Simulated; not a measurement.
# Ba2B2O6Mg, PBE: a self-consistent calculation at fixed positions

Program: an electronic-structure code (development build), plane waves with its own PAW datasets. The cell is strained, with displaced atoms. It was generated, and needn't be a real material.

## Input

Lengths are in Å, energies in eV and positions fractional. Keys for the starting density, mixing and convergence are left out.

```yaml
crystal:
  lattice:
    - [2.660033, 4.559116, 0.023672]
    - [-2.612575, 4.531716, -0.013556]
    - [0.022549, -3.024258, 5.464064]
  atoms:
    - { symbol: Ba, position: [0.208697, 0.231337, 0.676882] }
    - { symbol: Ba, position: [0.78143, 0.767605, 0.331414] }
    - { symbol: B, position: [0.408606, 0.394496, 0.224662] }
    - { symbol: B, position: [0.577996, 0.572208, 0.750058] }
    - { symbol: O, position: [0.26784, 0.714901, 0.235934] }
    - { symbol: O, position: [0.253381, 0.241202, 0.232722] }
    - { symbol: O, position: [0.733795, 0.255987, 0.232339] }
    - { symbol: O, position: [0.753994, 0.274428, 0.767659] }
    - { symbol: O, position: [0.302417, 0.741338, 0.782434] }
    - { symbol: O, position: [0.73748, 0.708068, 0.760513] }
    - { symbol: Mg, position: [0.996207, 0.000803, 0.994515] }
kpoints:
  mp_grid: { grid: [4, 4, 4], shift: [0.0, 0.0, 0.5] }
magnetization:
  spin_polarized: false
scf:
  occupations: { method: fermi_dirac }
  lower_state_search: "off"
hamiltonian:
  pseudopotentials: { kind: paw }
  xc: pbe
basis:
  ecutwfc: 420
```

## Result

- Free energy: -17553.7019 eV per cell, -1595.7911 eV per atom (its zero depends on the PAW datasets)
- Energy extrapolated to zero smearing: -17553.7019 eV per cell
- Valence electrons: 72
- k-points at the start of the run: 32
- Spin: not polarised

Electrons near each atom are the smooth valence density's integral over a sphere (radii in Å: Ba 1.40, B 1.15, O 0.95, Mg 1.40). The spheres may overlap, only waves up to 11 Å⁻¹ are summed, and the values aren't ionic charges.

| Atom | Electrons |
|---|---|
| Ba 1 | 7.47 |
| Ba 2 | 7.45 |
| B 3 | 4.56 |
| B 4 | 5.90 |
| O 5 | 5.82 |
| O 6 | 5.85 |
| O 7 | 5.81 |
| O 8 | 5.91 |
| O 9 | 5.95 |
| O 10 | 5.95 |
| Mg 11 | 9.69 |

Long-wave Fourier components of the smooth valence density, as the integral over the cell of the density times exp(-iG·r), in electrons:

| h k l | d, Å | Re | Im |
|---|---|---|---|
| 0 0 1 | 5.467 | 6.39 | 0.46 |
| 1 0 0 | 4.428 | 4.35 | 0.48 |
| 1 1 -1 | 4.378 | 3.58 | -0.63 |
| 0 1 0 | 4.363 | 2.80 | -0.57 |
| 0 1 -1 | 3.991 | 9.61 | 0.96 |
| 1 1 0 | 3.979 | 10.0 | -3.36 |
| 1 0 -1 | 3.977 | 9.51 | -0.50 |
| 1 0 1 | 3.076 | 1.29 | -0.88 |
| 1 1 -2 | 3.041 | 1.77 | 1.64 |
| 0 1 1 | 3.026 | 2.21 | -1.32 |
| 0 0 2 | 2.733 | -23.4 | 0.91 |
| 0 1 -2 | 2.673 | 17.8 | 0.18 |
| 1 1 1 | 2.663 | 17.7 | 0.39 |
| 1 0 -2 | 2.650 | 15.2 | -0.32 |

This state isn't known to be the ground state.
